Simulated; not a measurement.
# Zr2Al4C5, PBE +U: a self-consistent calculation at fixed positions

Program: an electronic-structure code (development build), plane waves with its own PAW datasets. The cell is strained, with displaced atoms. It was generated, and needn't be a real material.

## Input

Lengths are in Å, energies in eV and positions fractional. Keys for the starting density, mixing and convergence are left out.

```yaml
crystal:
  lattice:
    - [3.398508, 0.025361, 0.007375]
    - [-1.677291, 2.921965, 0.005863]
    - [-1.661628, 1.010852, 14.004612]
  atoms:
    - { symbol: Zr, position: [0.675216, 0.396516, 0.890452] }
    - { symbol: Al, position: [0.249949, 0.770851, 0.516121] }
    - { symbol: Al, position: [0.346157, 0.671322, 0.072858] }
    - { symbol: C, position: [0.965469, 0.959627, 0.004668] }
    - { symbol: C, position: [0.236228, 0.748183, 0.795018] }
    - { symbol: Al, position: [0.128391, 0.994803, 0.208938] }
    - { symbol: Zr, position: [0.872963, 0.093501, 0.680715] }
    - { symbol: C, position: [0.555439, 0.386036, 0.604972] }
    - { symbol: C, position: [0.407192, 0.555128, 0.198223] }
    - { symbol: Al, position: [0.458914, 0.588987, 0.364086] }
    - { symbol: C, position: [0.119634, 0.867431, 0.38168] }
kpoints:
  mp_grid: { grid: [6, 6, 2], shift: [0.5, 0.5, 0.0] }
magnetization:
  spin_polarized: false
scf:
  occupations: { method: fermi_dirac }
  lower_state_search: "off"
hamiltonian:
  pseudopotentials: { kind: paw }
  xc: pbe
  hubbard:
    projectors: all-electron-ortho-atomic
    sites: [{ species: Zr, l: d, u_eff: 6.91 }]
basis:
  ecutwfc: 420
```

## Result

- Free energy: -11759.3742 eV per cell, -1069.0340 eV per atom (its zero depends on the PAW datasets)
- Energy extrapolated to zero smearing: -11759.3675 eV per cell
- Valence electrons: 56
- k-points at the start of the run: 36
- Spin: not polarised

Electrons near each atom are the smooth valence density's integral over a sphere (radii in Å: Zr 1.40, Al 1.40, C 1.06). The spheres may overlap, only waves up to 11 Å⁻¹ are summed, and the values aren't ionic charges.

| Atom | Electrons |
|---|---|
| Zr 1 | 9.91 |
| Al 2 | 2.50 |
| Al 3 | 2.97 |
| C 4 | 3.80 |
| C 5 | 3.84 |
| Al 6 | 3.14 |
| Zr 7 | 10.23 |
| C 8 | 4.01 |
| C 9 | 4.24 |
| Al 10 | 2.90 |
| C 11 | 4.05 |

Eigenvalues of the Hubbard occupation matrices (for one spin):

- Zr 1 4d: 0.14 0.16 0.17 0.34 0.37
- Zr 7 4d: 0.13 0.20 0.21 0.31 0.41

Long-wave Fourier components of the smooth valence density, as its integral over the cell times exp(-iG·r), in electrons:

| h k l | d, Å | Re | Im |
|---|---|---|---|
| 0 0 1 | 14.005 | 2.96 | 11.7 |
| 0 0 2 | 7.002 | -4.54 | 0.76 |
| 0 0 3 | 4.668 | 4.68 | 4.17 |
| 0 0 4 | 3.501 | -7.88 | 7.79 |
| 1 0 0 | 2.954 | 1.04 | 3.65 |
| 1 0 -1 | 2.928 | 6.83 | 0.61 |
| 0 1 0 | 2.926 | -0.19 | -1.36 |
| 1 -1 -1 | 2.915 | -0.08 | 0.82 |
| 0 1 1 | 2.909 | 2.45 | 1.37 |
| 1 -1 0 | 2.894 | 2.56 | -2.57 |
| 1 0 1 | 2.854 | -9.02 | 3.75 |
| 0 1 -1 | 2.821 | -9.15 | -1.32 |
| 1 -1 -2 | 2.815 | -8.89 | -1.49 |
| 0 0 5 | 2.801 | 1.87 | -3.47 |

This state isn't known to be the ground state.
